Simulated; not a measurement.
# HoS2F, r2SCAN: a self-consistent calculation at fixed positions

Program: an electronic-structure code (development build), plane waves with its own PAW datasets. The cell is a known structure type with other elements put in, at an estimated volume. It was generated, and needn't be a real material.

## Input

Lengths are in Å, energies in eV and positions fractional. Keys for the starting density, mixing and convergence are left out.

```yaml
crystal:
  lattice:
    - [1.887755, 3.269687, 0.0]
    - [-1.887755, 3.269687, 0.0]
    - [0.0, -2.179788, 6.313238]
  atoms:
    - { symbol: Ho, position: [0.0, 0.0, 0.0] }
    - { symbol: S, position: [0.25749, 0.25749, 0.77247] }
    - { symbol: S, position: [0.74251, 0.74251, 0.22753] }
    - { symbol: F, position: [0.5, 0.5, 0.5] }
kpoints:
  mp_grid: { grid: [6, 6, 3], shift: [0.0, 0.0, 0.0] }
magnetization:
  spin_polarized: false
scf:
  occupations: { method: gaussian, width: 0.0314 }
  lower_state_search: standard
hamiltonian:
  pseudopotentials: { kind: paw }
  xc: r2scan
basis:
  ecutwfc: 500
```

## Result

- Free energy: -13950.3403 eV per cell, -3487.5851 eV per atom (its zero depends on the PAW datasets)
- Energy extrapolated to zero smearing: -13950.3396 eV per cell
- Valence electrons: 40
- k-points at the start of the run: 34
- Spin: not polarised

Electrons near each atom are the smooth valence density's integral over a sphere (radii in Å: Ho 1.40, S 1.32, F 0.96). The spheres may overlap, only waves up to 11 Å⁻¹ are summed, and the values aren't ionic charges.

| Atom | Electrons |
|---|---|
| Ho 1 | 19.07 |
| S 2 | 5.21 |
| S 3 | 5.21 |
| F 4 | 6.53 |

Long-wave Fourier components of the smooth valence density, as its integral over the cell times exp(-iG·r), in electrons:

| h k l | d, Å | Re | Im |
|---|---|---|---|
| 0 0 1 | 6.313 | 13.2 | 0.00 |
| 0 1 0 | 3.222 | 8.09 | 0.00 |
| 1 0 0 | 3.222 | 8.09 | 0.00 |
| 1 1 -1 | 3.222 | 8.09 | 0.00 |
| 0 0 2 | 3.157 | 14.3 | 0.00 |
| 0 1 -1 | 3.091 | 13.9 | 0.00 |
| 1 0 -1 | 3.091 | 13.9 | 0.00 |
| 1 1 0 | 3.091 | 13.9 | 0.00 |
| 0 1 1 | 2.691 | 21.7 | 0.00 |
| 1 0 1 | 2.691 | 21.7 | 0.00 |
| 1 1 -2 | 2.691 | 21.7 | 0.00 |
| 1 1 1 | 2.475 | 5.76 | 0.00 |
| 0 1 -2 | 2.475 | 5.76 | 0.00 |
| 1 0 -2 | 2.475 | 5.76 | 0.00 |

This state isn't known to be the ground state.
